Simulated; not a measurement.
# Ir4V, r2SCAN: a self-consistent calculation at fixed positions

Program: an electronic-structure code (development build), plane waves with its own PAW datasets. The cell is a known structure type with other elements put in, at an estimated volume. It was generated, and needn't be a real material.

## Input

Lengths are in Å, energies in eV and positions fractional. Keys for the starting density, mixing and convergence are left out.

```yaml
crystal:
  lattice:
    - [0.0, 0.0, 3.754153]
    - [3.027202, -3.027202, 1.877077]
    - [3.027202, 3.027202, -1.877077]
  atoms:
    - { symbol: Ir, position: [0.4, 0.8, 0.6] }
    - { symbol: Ir, position: [0.2, 0.4, 0.8] }
    - { symbol: Ir, position: [0.6, 0.2, 0.4] }
    - { symbol: Ir, position: [0.8, 0.6, 0.2] }
    - { symbol: V, position: [0.0, 0.0, 0.0] }
kpoints:
  mp_grid: { grid: [6, 4, 4], shift: [0.0, 0.5, 0.5] }
magnetization:
  spin_polarized: false
scf:
  occupations: { method: fermi_dirac }
  lower_state_search: "off"
hamiltonian:
  pseudopotentials: { kind: paw }
  xc: r2scan
basis:
  ecutwfc: 500
```

## Result

- Free energy: -50713.6593 eV per cell, -10142.7319 eV per atom (its zero depends on the PAW datasets)
- Energy extrapolated to zero smearing: -50713.5875 eV per cell
- Valence electrons: 81
- k-points at the start of the run: 48
- Spin: not polarised

Electrons near each atom are the smooth valence density's integral over a sphere (radii in Å: Ir 1.40, V 1.40). The spheres may overlap, only waves up to 11 Å⁻¹ are summed, and the values aren't ionic charges.

| Atom | Electrons |
|---|---|
| Ir 1 | 16.30 |
| Ir 2 | 16.30 |
| Ir 3 | 16.30 |
| Ir 4 | 16.30 |
| V 5 | 12.54 |

Long-wave Fourier components of the smooth valence density, as its integral over the cell times exp(-iG·r), in electrons:

| h k l | d, Å | Re | Im |
|---|---|---|---|
| 0 0 1 | 4.281 | -2.65 | 0.00 |
| 0 1 0 | 4.281 | -2.65 | 0.00 |
| 1 0 0 | 3.191 | -1.84 | 0.00 |
| 1 0 -1 | 3.191 | -1.84 | 0.00 |
| 1 1 0 | 3.191 | -1.84 | 0.00 |
| 1 1 -1 | 3.191 | -1.84 | 0.00 |
| 0 1 1 | 3.027 | -1.70 | 0.00 |
| 0 1 -1 | 3.027 | -1.70 | 0.00 |
| 1 0 1 | 2.196 | 32.8 | 0.00 |
| 1 0 -2 | 2.196 | -0.44 | 0.00 |
| 1 1 1 | 2.196 | -0.44 | 0.00 |
| 1 1 -2 | 2.196 | 32.8 | 0.00 |
| 1 2 0 | 2.196 | 32.8 | 0.00 |
| 1 2 -1 | 2.196 | -0.44 | 0.00 |

This state isn't known to be the ground state.
